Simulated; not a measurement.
# Pb2O6Rb4, a composed functional: a self-consistent calculation at fixed positions

Program: an electronic-structure code (development build), plane waves with its own PAW datasets. The cell matches entry 1527545 of the Crystallography Open Database, at 0.992 times its volume per atom.

## Input

Lengths are in Å, energies in eV and positions fractional. Keys for the starting density, mixing and convergence are left out.

```yaml
crystal:
  lattice:
    - [5.40488, 3.737237, 0.0]
    - [5.40488, -3.737237, 0.0]
    - [0.0, 0.0, -5.995338]
  atoms:
    - { symbol: Pb, position: [0.0924, 0.9076, 0.75] }
    - { symbol: Pb, position: [0.9076, 0.0924, 0.25] }
    - { symbol: O, position: [0.123, 0.123, 0.0] }
    - { symbol: O, position: [0.877, 0.877, 0.5] }
    - { symbol: O, position: [0.877, 0.877, 0.0] }
    - { symbol: O, position: [0.123, 0.123, 0.5] }
    - { symbol: O, position: [0.39, 0.61, 0.81] }
    - { symbol: O, position: [0.61, 0.39, 0.31] }
    - { symbol: Rb, position: [0.4818, 0.1938, 0.75] }
    - { symbol: Rb, position: [0.5182, 0.8062, 0.25] }
    - { symbol: Rb, position: [0.8062, 0.5182, 0.75] }
    - { symbol: Rb, position: [0.1938, 0.4818, 0.25] }
kpoints:
  mp_grid: { grid: [3, 3, 3], shift: [0.5, 0.5, 0.0] }
magnetization:
  spin_polarized: false
scf:
  occupations: { method: fermi_dirac, width: 0.1 }
  lower_state_search: "off"
hamiltonian:
  pseudopotentials: { kind: paw }
  xc: { exchange: { b88: 0.54, rpbe: 0.46 }, correlation: pbe }
basis:
  ecutwfc: 420
```

## Result

- Free energy: -40394.7076 eV per cell, -3366.2256 eV per atom (its zero depends on the PAW datasets)
- Energy extrapolated to zero smearing: -40394.7065 eV per cell
- Valence electrons: 100
- k-points at the start of the run: 8
- Spin: not polarised

Electrons near each atom are the smooth valence density's integral over a sphere (radii in Å: Pb 1.40, O 0.95, Rb 1.40). The spheres may overlap, only waves up to 11 Å⁻¹ are summed, and the values aren't ionic charges.

| Atom | Electrons |
|---|---|
| Pb 1 | 12.28 |
| Pb 2 | 12.28 |
| O 3 | 5.65 |
| O 4 | 5.65 |
| O 5 | 5.65 |
| O 6 | 5.65 |
| O 7 | 5.51 |
| O 8 | 5.51 |
| Rb 9 | 7.50 |
| Rb 10 | 7.50 |
| Rb 11 | 7.50 |
| Rb 12 | 7.50 |

Long-wave Fourier components of the smooth valence density, as the integral over the cell of the density times exp(-iG·r), in electrons:

| h k l | d, Å | Re | Im |
|---|---|---|---|
| 0 1 0 | 6.148 | 17.5 | 0.00 |
| 1 0 0 | 6.148 | 17.5 | 0.00 |
| 1 1 0 | 5.405 | 21.8 | 0.00 |
| 1 0 1 | 4.292 | 7.49 | -2.61 |
| 1 0 -1 | 4.292 | -7.49 | -2.61 |
| 0 1 1 | 4.292 | -7.49 | 2.61 |
| 0 1 -1 | 4.292 | 7.49 | 2.61 |
| 1 -1 0 | 3.737 | 24.6 | 0.00 |
| 1 2 0 | 3.246 | 4.19 | 0.00 |
| 2 1 0 | 3.246 | 4.19 | 0.00 |
| 1 -1 1 | 3.171 | 23.0 | 3.50 |
| 1 -1 -1 | 3.171 | -23.0 | 3.50 |
| 0 2 0 | 3.074 | 10.1 | 0.00 |
| 2 0 0 | 3.074 | 10.1 | 0.00 |

This state isn't known to be the ground state.
